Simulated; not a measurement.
# F6CrSn, PBEsol: a self-consistent calculation at fixed positions

Program: an electronic-structure code (development build), plane waves with its own PAW datasets. The cell is a known structure type with other elements put in, at an estimated volume. It was generated, and needn't be a real material.

## Input

Lengths are in Å, energies in eV and positions fractional. Keys for the starting density, mixing and convergence are left out.

```yaml
crystal:
  lattice:
    - [2.58666137, 4.48022841, 0.0]
    - [-2.58666137, 4.48022841, 0.0]
    - [-2.58666137, 1.49340644, 4.64557283]
  atoms:
    - { symbol: F, position: [0.421, 0.56, 0.249] }
    - { symbol: F, position: [0.019, 0.172, 0.249] }
    - { symbol: F, position: [0.809, 0.77, 0.249] }
    - { symbol: F, position: [0.579, 0.44, 0.751] }
    - { symbol: F, position: [0.981, 0.828, 0.751] }
    - { symbol: F, position: [0.191, 0.23, 0.751] }
    - { symbol: Cr, position: [0.5, 0.0, 0.5] }
    - { symbol: Sn, position: [0.0, 0.0, 0.0] }
kpoints:
  mp_grid: { grid: [4, 5, 4], shift: [0.0, 0.5, 0.0] }
magnetization:
  spin_polarized: false
scf:
  occupations: { method: methfessel_paxton, width: 0.2616 }
  lower_state_search: "off"
hamiltonian:
  pseudopotentials: { kind: paw }
  xc: pbesol
basis:
  ecutwfc: 420
```

## Result

- Free energy: -14098.9918 eV per cell, -1762.3740 eV per atom (its zero depends on the PAW datasets)
- Energy extrapolated to zero smearing: -14098.9531 eV per cell
- Valence electrons: 70
- k-points at the start of the run: 42
- Spin: not polarised

Electrons near each atom are the smooth valence density's integral over a sphere (radii in Å: F 0.96, Cr 1.40, Sn 1.40). The spheres may overlap, only waves up to 11 Å⁻¹ are summed, and the values aren't ionic charges.

| Atom | Electrons |
|---|---|
| F 1 | 6.69 |
| F 2 | 6.69 |
| F 3 | 6.69 |
| F 4 | 6.69 |
| F 5 | 6.69 |
| F 6 | 6.69 |
| Cr 7 | 12.50 |
| Sn 8 | 12.92 |

Long-wave Fourier components of the smooth valence density, as its integral over the cell times exp(-iG·r), in electrons:

| h k l | d, Å | Re | Im |
|---|---|---|---|
| 0 0 1 | 4.646 | -0.60 | 0.00 |
| 0 1 1 | 4.265 | 5.02 | 0.00 |
| 1 0 0 | 4.265 | 5.02 | 0.00 |
| 1 1 0 | 4.265 | 5.02 | 0.00 |
| 0 1 0 | 3.768 | 15.7 | 0.00 |
| 1 0 -1 | 3.768 | 15.7 | 0.00 |
| 1 1 1 | 3.768 | 15.7 | 0.00 |
| 0 1 2 | 2.750 | 19.7 | 0.00 |
| 1 0 1 | 2.750 | 19.7 | 0.00 |
| 1 1 -1 | 2.750 | 19.7 | 0.00 |
| 1 -1 -1 | 2.587 | 2.28 | 0.00 |
| 2 1 0 | 2.587 | 2.28 | 0.00 |
| 1 2 1 | 2.587 | 2.28 | 0.00 |
| 1 1 2 | 2.367 | -5.90 | 0.00 |

This state isn't known to be the ground state.
